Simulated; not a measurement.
# Rb2Ru2, a composed functional: a self-consistent calculation at fixed positions

Program: an electronic-structure code (development build), plane waves with its own PAW datasets. The cell is a known structure type with other elements put in, at an estimated volume. It was generated, and needn't be a real material.

## Input

Lengths are in Å, energies in eV and positions fractional. Keys for the starting density, mixing and convergence are left out.

```yaml
crystal:
  lattice:
    - [4.27543283, 0.0, 0.0]
    - [-2.13771691, 3.70263416, 0.0]
    - [0.0, 0.0, 5.9596944]
  atoms:
    - { symbol: Rb, position: [0.3333, 0.6667, 0.25] }
    - { symbol: Rb, position: [0.6666, 0.3333, 0.75] }
    - { symbol: Ru, position: [0.0, 0.0, 0.0] }
    - { symbol: Ru, position: [0.0, 0.0, 0.5] }
kpoints:
  mp_grid: { grid: [5, 5, 3], shift: [0.0, 0.0, 0.5] }
magnetization:
  spin_polarized: false
scf:
  occupations: { method: fermi_dirac }
  lower_state_search: "off"
hamiltonian:
  pseudopotentials: { kind: paw }
  xc: { exchange: { b88: 0.47, rpbe: 0.53 }, correlation: lyp }
basis:
  ecutwfc: 420
```

## Result

- Free energy: -18318.7687 eV per cell, -4579.6922 eV per atom (its zero depends on the PAW datasets)
- Energy extrapolated to zero smearing: -18318.6228 eV per cell
- Valence electrons: 50
- k-points at the start of the run: 18
- Spin: not polarised

Electrons near each atom are the smooth valence density's integral over a sphere (radii in Å: Rb 1.40, Ru 1.40). The spheres may overlap, only waves up to 11 Å⁻¹ are summed, and the values aren't ionic charges.

| Atom | Electrons |
|---|---|
| Rb 1 | 7.72 |
| Rb 2 | 7.72 |
| Ru 3 | 15.03 |
| Ru 4 | 15.03 |

Long-wave Fourier components of the smooth valence density, as its integral over the cell times exp(-iG·r), in electrons:

| h k l | d, Å | Re | Im |
|---|---|---|---|
| 0 1 0 | 3.703 | 17.7 | 0.00 |
| 1 -1 0 | 3.703 | 17.7 | 0.00 |
| 1 0 0 | 3.703 | 17.7 | 0.00 |
| 0 1 1 | 3.145 | 7.61 | 0.00 |
| 0 1 -1 | 3.145 | -7.61 | 0.00 |
| 1 -1 1 | 3.145 | 7.61 | 0.00 |
| 1 -1 -1 | 3.145 | -7.61 | 0.00 |
| 1 0 1 | 3.145 | -7.61 | 0.00 |
| 1 0 -1 | 3.145 | 7.61 | 0.00 |
| 0 0 2 | 2.980 | 11.2 | 0.00 |
| 0 1 2 | 2.321 | 17.4 | 0.00 |
| 0 1 -2 | 2.321 | 17.4 | 0.00 |
| 1 -1 2 | 2.321 | 17.4 | 0.00 |
| 1 -1 -2 | 2.321 | 17.4 | 0.00 |

This state isn't known to be the ground state.
